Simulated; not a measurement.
# Ge4Ce2Ni2, r2SCAN: a self-consistent calculation at fixed positions

Program: an electronic-structure code (development build), plane waves with its own PAW datasets. The cell is strained, with displaced atoms. It was generated, and needn't be a real material.

## Input

Lengths are in Å, energies in eV and positions fractional. Keys for the starting density, mixing and convergence are left out.

```yaml
crystal:
  lattice:
    - [4.349436, -0.050352, -0.051382]
    - [2.27422, -8.592867, -0.064687]
    - [0.050913, -0.019553, -4.257414]
  atoms:
    - { symbol: Ge, position: [0.458511, 0.084259, 0.741706] }
    - { symbol: Ge, position: [0.538336, 0.917029, 0.244179] }
    - { symbol: Ce, position: [0.125718, 0.777428, 0.752981] }
    - { symbol: Ce, position: [0.897992, 0.220457, 0.25332] }
    - { symbol: Ge, position: [0.740171, 0.499925, 0.751837] }
    - { symbol: Ge, position: [0.257558, 0.497216, 0.244475] }
    - { symbol: Ni, position: [0.328629, 0.368466, 0.742265] }
    - { symbol: Ni, position: [0.687341, 0.629822, 0.274551] }
kpoints:
  mp_grid: { grid: [4, 2, 4], shift: [0.0, 0.0, 0.0] }
magnetization:
  spin_polarized: false
scf:
  occupations: { method: gaussian, width: 0.1152 }
  lower_state_search: standard
hamiltonian:
  pseudopotentials: { kind: paw }
  xc: r2scan
basis:
  ecutwfc: 500
```

## Result

- Free energy: -42087.1723 eV per cell, -5260.8965 eV per atom (its zero depends on the PAW datasets)
- Energy extrapolated to zero smearing: -42087.1386 eV per cell
- Valence electrons: 116
- k-points at the start of the run: 20
- Spin: not polarised

Electrons near each atom are the smooth valence density's integral over a sphere (radii in Å: Ge 1.40, Ce 1.40, Ni 1.38). The spheres may overlap, only waves up to 11 Å⁻¹ are summed, and the values aren't ionic charges.

| Atom | Electrons |
|---|---|
| Ge 1 | 13.05 |
| Ge 2 | 13.05 |
| Ce 3 | 9.23 |
| Ce 4 | 9.24 |
| Ge 5 | 13.19 |
| Ge 6 | 13.17 |
| Ni 7 | 17.91 |
| Ni 8 | 17.90 |

Long-wave Fourier components of the smooth valence density, as its integral over the cell times exp(-iG·r), in electrons:

| h k l | d, Å | Re | Im |
|---|---|---|---|
| 0 1 0 | 8.566 | -23.5 | -0.43 |
| 0 2 0 | 4.283 | 18.5 | 0.11 |
| 0 0 1 | 4.256 | -2.83 | 0.16 |
| 1 1 0 | 4.237 | -21.3 | -0.36 |
| 1 0 0 | 4.191 | -25.9 | -0.36 |
| 0 1 1 | 3.825 | 21.7 | -0.55 |
| 0 1 -1 | 3.799 | -18.9 | -0.28 |
| 1 2 0 | 3.498 | 6.37 | -0.79 |
| 1 -1 0 | 3.421 | 8.48 | -1.28 |
| 1 1 1 | 3.042 | -15.6 | 3.19 |
| 0 2 1 | 3.032 | -12.5 | 1.81 |
| 1 0 1 | 3.018 | 17.1 | -3.33 |
| 0 2 -1 | 3.006 | 13.6 | 2.75 |
| 1 1 -1 | 2.966 | 17.7 | -0.35 |

This state isn't known to be the ground state.
